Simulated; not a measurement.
# Se4Nd2Rb, PBE: a self-consistent calculation at fixed positions

Program: an electronic-structure code (development build), plane waves with its own PAW datasets. The cell is a crystal's, with a point defect. It was generated, and needn't be a real material.

## Input

Lengths are in Å, energies in eV and positions fractional. Keys for the starting density, mixing and convergence are left out.

```yaml
crystal:
  lattice:
    - [6.621191, 3.680848, 0.027655]
    - [-2.113994, 3.519646, -0.034929]
    - [0.010575, -2.413935, 8.103987]
  atoms:
    - { symbol: Se, position: [0.083898, 0.359281, 0.688826] }
    - { symbol: Se, position: [0.616552, 0.829827, 0.719868] }
    - { symbol: Se, position: [0.378061, 0.004217, 0.249104] }
    - { symbol: Se, position: [0.854153, 0.616155, 0.260657] }
    - { symbol: Nd, position: [0.246139, 0.778266, 0.446661] }
    - { symbol: Nd, position: [0.740404, 0.252388, 0.490973] }
    - { symbol: Rb, position: [0.986545, 0.929714, 0.986424] }
kpoints:
  mp_grid: { grid: [3, 5, 3], shift: [0.5, 0.5, 0.5] }
magnetization:
  spin_polarized: false
scf:
  occupations: { method: fermi_dirac }
  lower_state_search: "off"
hamiltonian:
  pseudopotentials: { kind: paw }
  xc: pbe
basis:
  ecutwfc: 420
```

## Result

- Free energy: -39811.9440 eV per cell, -5687.4206 eV per atom (its zero depends on the PAW datasets)
- Energy extrapolated to zero smearing: -39811.3566 eV per cell
- Valence electrons: 101
- k-points at the start of the run: 23
- Spin: not polarised

Electrons near each atom are the smooth valence density's integral over a sphere (radii in Å: Se 1.40, Nd 1.40, Rb 1.40). The spheres may overlap, only waves up to 11 Å⁻¹ are summed, and the values aren't ionic charges.

| Atom | Electrons |
|---|---|
| Se 1 | 14.97 |
| Se 2 | 14.91 |
| Se 3 | 15.15 |
| Se 4 | 15.00 |
| Nd 5 | 11.56 |
| Nd 6 | 11.43 |
| Rb 7 | 7.48 |

Long-wave Fourier components of the smooth valence density, as its integral over the cell times exp(-iG·r), in electrons:

| h k l | d, Å | Re | Im |
|---|---|---|---|
| 0 0 1 | 8.090 | -25.4 | -5.31 |
| 1 0 0 | 7.489 | 7.33 | 4.66 |
| 1 0 -1 | 5.951 | 8.38 | -3.08 |
| 1 0 1 | 5.131 | -0.50 | 3.12 |
| 0 0 2 | 4.045 | -25.5 | -4.67 |
| 0 1 -1 | 3.993 | -2.21 | 8.80 |
| 0 1 0 | 3.962 | 7.72 | 11.7 |
| 1 0 -2 | 3.801 | 5.57 | -0.15 |
| 2 0 0 | 3.744 | -6.39 | 0.84 |
| 1 -1 0 | 3.609 | -17.6 | -1.04 |
| 2 0 -1 | 3.607 | -27.2 | -5.34 |
| 1 1 -1 | 3.526 | -0.31 | 9.33 |
| 1 -1 1 | 3.521 | -23.7 | 6.27 |
| 1 1 0 | 3.404 | -23.3 | -16.6 |

This state isn't known to be the ground state.
